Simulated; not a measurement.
# Br2Si2Ru, LDA with spin-orbit coupling: a self-consistent calculation at fixed positions

Program: an electronic-structure code (development build), plane waves with its own PAW datasets. The cell is a known structure type with other elements put in, at an estimated volume. It was generated, and needn't be a real material.

## Input

Lengths are in Å, energies in eV and positions fractional. Keys for the starting density, mixing and convergence are left out.

```yaml
crystal:
  lattice:
    - [0.0, 4.38112835, 0.0]
    - [4.38112835, 0.0, 0.0]
    - [2.19056468, 2.19056468, -5.36421068]
  atoms:
    - { symbol: Br, position: [0.75, 0.25, 0.5] }
    - { symbol: Br, position: [0.25, 0.75, 0.5] }
    - { symbol: Si, position: [0.375, 0.375, 0.25] }
    - { symbol: Si, position: [0.625, 0.625, 0.75] }
    - { symbol: Ru, position: [0.0, 0.0, 0.0], spin: 2, spin_axis: [0.0, 1.0, 0.0] }
kpoints:
  mp_grid: { grid: [5, 5, 4], shift: [0.0, 0.0, 0.0] }
magnetization:
  noncollinear: true
  spin_orbit: true
scf:
  occupations: { method: fermi_dirac }
hamiltonian:
  pseudopotentials: { kind: paw_fr }
  xc: lda
basis:
  ecutwfc: 420
```

## Result

- Free energy: -12358.4624 eV per cell, -2471.6925 eV per atom (its zero depends on the PAW datasets)
- Energy extrapolated to zero smearing: -12358.3700 eV per cell
- Valence electrons: 38
- k-points at the start of the run: 51
- Spin: spinor wavefunctions
- Total spin moment of the cell: about (-1.3, 1.4, 0.0) μB

Electrons near each atom are the smooth valence density's integral over a sphere (radii in Å: Br 1.40, Si 1.40, Ru 1.40). The spheres may overlap, only waves up to 11 Å⁻¹ are summed, and the values aren't ionic charges. The spin moments are the program's own, under a smooth weight round each atom that overlaps its neighbours', so an atom can show some of a neighbour's spin and they needn't add up to the total.

| Atom | Electrons | Spin moment (x, y, z), μB |
|---|---|---|
| Br 1 | 6.25 | -0.01, 0.01, 0.00 |
| Br 2 | 6.25 | -0.01, 0.01, 0.00 |
| Si 3 | 3.07 | 0.02, -0.02, 0.00 |
| Si 4 | 3.07 | 0.02, -0.02, 0.00 |
| Ru 5 | 14.54 | -1.07, 1.15, 0.00 |

Long-wave Fourier components of the smooth valence density, as its integral over the cell times exp(-iG·r), in electrons:

| h k l | d, Å | Re | Im |
|---|---|---|---|
| 0 0 1 | 5.364 | 3.13 | 0.00 |
| 1 0 0 | 4.056 | 9.23 | 0.00 |
| 0 1 0 | 4.056 | 9.23 | 0.00 |
| 0 1 1 | 4.056 | 9.23 | 0.00 |
| 1 0 1 | 4.056 | 9.23 | 0.00 |
| 1 1 1 | 3.098 | 6.11 | 0.00 |
| 1 -1 0 | 3.098 | 6.10 | 0.00 |
| 0 1 2 | 2.770 | 9.97 | 0.00 |
| 1 0 2 | 2.770 | 9.97 | 0.00 |
| 1 0 -1 | 2.770 | 9.97 | 0.00 |
| 0 1 -1 | 2.770 | 9.97 | 0.00 |
| 1 1 0 | 2.683 | 13.1 | 0.00 |
| 1 1 2 | 2.683 | 13.1 | 0.00 |
| 1 -1 1 | 2.683 | 13.1 | 0.00 |

This state isn't known to be the ground state.
